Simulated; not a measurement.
# O2Sb4Bi4Mn4, r2SCAN: a self-consistent calculation at fixed positions

Program: an electronic-structure code (development build), plane waves with its own PAW datasets. The cell is a known structure type with other elements put in, at an estimated volume. It was generated, and needn't be a real material.

## Input

Lengths are in Å, energies in eV and positions fractional. Keys for the starting density, mixing and convergence are left out.

```yaml
crystal:
  lattice:
    - [4.607685, 0.0, 0.0]
    - [-2.303842, 3.990372, 0.0]
    - [0.0, 0.0, 19.604671]
  atoms:
    - { symbol: O, position: [0.3333, 0.6667, 0.75] }
    - { symbol: O, position: [0.6666, 0.3333, 0.25] }
    - { symbol: Sb, position: [0.3333, 0.6667, 0.3873] }
    - { symbol: Sb, position: [0.6666, 0.3333, 0.8873] }
    - { symbol: Sb, position: [0.3333, 0.6667, 0.1127] }
    - { symbol: Sb, position: [0.6667, 0.3334, 0.6127] }
    - { symbol: Bi, position: [0.0, 0.0, 0.25] }
    - { symbol: Bi, position: [0.0, 0.0, 0.75] }
    - { symbol: Bi, position: [0.0, 0.0, 0.0] }
    - { symbol: Bi, position: [0.0, 0.0, 0.5] }
    - { symbol: Mn, position: [0.3333, 0.6667, 0.6495] }
    - { symbol: Mn, position: [0.6666, 0.3333, 0.1495] }
    - { symbol: Mn, position: [0.3333, 0.6667, 0.8505] }
    - { symbol: Mn, position: [0.6667, 0.3334, 0.3505] }
kpoints:
  mp_grid: { grid: [5, 5, 1], shift: [0.0, 0.0, 0.5] }
magnetization:
  spin_polarized: false
scf:
  occupations: { method: fermi_dirac }
  lower_state_search: "off"
hamiltonian:
  pseudopotentials: { kind: paw }
  xc: r2scan
basis:
  ecutwfc: 500
```

## Result

- Free energy: -92380.5893 eV per cell, -6598.6135 eV per atom (its zero depends on the PAW datasets)
- Energy extrapolated to zero smearing: -92380.2198 eV per cell
- Valence electrons: 192
- k-points at the start of the run: 13
- Spin: not polarised

Electrons near each atom are the smooth valence density's integral over a sphere (radii in Å: O 0.95, Sb 1.40, Bi 1.40, Mn 1.40). The spheres may overlap, only waves up to 11 Å⁻¹ are summed, and the values aren't ionic charges.

| Atom | Electrons |
|---|---|
| O 1 | 5.59 |
| O 2 | 5.59 |
| Sb 3 | 13.04 |
| Sb 4 | 13.04 |
| Sb 5 | 13.04 |
| Sb 6 | 13.04 |
| Bi 7 | 12.56 |
| Bi 8 | 12.56 |
| Bi 9 | 12.59 |
| Bi 10 | 12.59 |
| Mn 11 | 14.33 |
| Mn 12 | 14.33 |
| Mn 13 | 14.33 |
| Mn 14 | 14.33 |

Long-wave Fourier components of the smooth valence density, as its integral over the cell times exp(-iG·r), in electrons:

| h k l | d, Å | Re | Im |
|---|---|---|---|
| 0 0 2 | 9.802 | -20.3 | 0.00 |
| 0 0 4 | 4.901 | -31.6 | 0.00 |
| 1 0 0 | 3.990 | -10.4 | -0.01 |
| 0 1 0 | 3.990 | -10.4 | 0.01 |
| 1 -1 0 | 3.990 | -10.4 | -0.02 |
| 1 0 1 | 3.910 | 17.8 | 0.00 |
| 1 0 -1 | 3.910 | -17.8 | -0.01 |
| 0 1 1 | 3.910 | -17.8 | 0.00 |
| 0 1 -1 | 3.910 | 17.8 | -0.01 |
| 1 -1 1 | 3.910 | -17.8 | -0.01 |
| 1 -1 -1 | 3.910 | 17.8 | 0.01 |
| 1 0 2 | 3.696 | 8.79 | 0.00 |
| 1 0 -2 | 3.696 | 8.79 | 0.00 |
| 0 1 2 | 3.696 | 8.79 | 0.00 |

This state isn't known to be the ground state.
